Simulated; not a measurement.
# CuC2N2Al2, PBE +U: a self-consistent calculation at fixed positions

Program: an electronic-structure code (development build), plane waves with its own PAW datasets. The cell is a known structure type with other elements put in, then strained and with its atoms displaced. It was generated, and needn't be a real material.

## Input

Lengths are in Å, energies in eV and positions fractional. Keys for the starting density, mixing and convergence are left out.

```yaml
crystal:
  lattice:
    - [3.787376, 0.015263, 0.002011]
    - [1.626214, 5.031941, 0.028842]
    - [0.511493, 1.104728, 5.672456]
  atoms:
    - { symbol: Cu, position: [0.005881, 0.987379, 0.003514] }
    - { symbol: C, position: [0.218234, 0.51863, 0.785415] }
    - { symbol: C, position: [0.79023, 0.481548, 0.225826] }
    - { symbol: "N", position: [0.828659, 0.286414, 0.155321] }
    - { symbol: "N", position: [0.155615, 0.717106, 0.851903] }
    - { symbol: Al, position: [0.317529, 0.226093, 0.717376] }
    - { symbol: Al, position: [0.674214, 0.78713, 0.286084] }
kpoints:
  mp_grid: { grid: [5, 4, 3], shift: [0.0, 0.5, 0.0] }
magnetization:
  spin_polarized: true
scf:
  occupations: { method: fermi_dirac }
hamiltonian:
  pseudopotentials: { kind: paw }
  xc: pbe
  hubbard:
    projectors: all-electron-ortho-atomic
    sites: [{ species: Cu, l: d, u_eff: 6.5 }]
    double_counting: amf
basis:
  ecutwfc: 420
```

## Result

- Free energy: -8962.0348 eV per cell, -1280.2907 eV per atom (its zero depends on the PAW datasets)
- Energy extrapolated to zero smearing: -8962.0060 eV per cell
- Valence electrons: 43
- k-points at the start of the run: 30
- Spin: collinear, with every site's spin moment under 0.01 μB

Electrons near each atom are the smooth valence density's integral over a sphere (radii in Å: Cu 1.40, C 1.06, N 1.02, Al 1.40). The spheres may overlap, only waves up to 11 Å⁻¹ are summed, and the values aren't ionic charges.

| Atom | Electrons |
|---|---|
| Cu 1 | 19.46 |
| C 2 | 4.98 |
| C 3 | 4.91 |
| N 4 | 5.39 |
| N 5 | 5.50 |
| Al 6 | 2.77 |
| Al 7 | 2.71 |

Eigenvalues of the Hubbard occupation matrices (spin up; spin down):

- Cu 1 3d: 0.83 0.97 0.98 0.98 0.99; 0.83 0.97 0.98 0.98 0.99

Long-wave Fourier components of the smooth valence density, as its integral over the cell times exp(-iG·r), in electrons:

| h k l | d, Å | Re | Im |
|---|---|---|---|
| 0 0 1 | 5.666 | 23.0 | -0.54 |
| 0 1 0 | 4.928 | 9.27 | 1.35 |
| 0 1 1 | 4.143 | 9.22 | 1.13 |
| 1 0 0 | 3.598 | 19.9 | -0.46 |
| 1 1 0 | 3.439 | 18.4 | 0.90 |
| 0 1 -1 | 3.402 | 18.0 | 1.65 |
| 1 1 1 | 3.175 | 8.76 | 0.60 |
| 1 0 1 | 3.072 | 27.3 | -0.96 |
| 1 0 -1 | 3.004 | 6.69 | -0.47 |
| 0 0 2 | 2.833 | 7.06 | -0.21 |
| 1 1 -1 | 2.751 | 24.1 | 1.31 |
| 0 1 2 | 2.695 | 12.2 | 0.50 |
| 1 -1 0 | 2.562 | 6.97 | -1.83 |
| 0 2 0 | 2.464 | 11.5 | 2.21 |

This state isn't known to be the ground state.
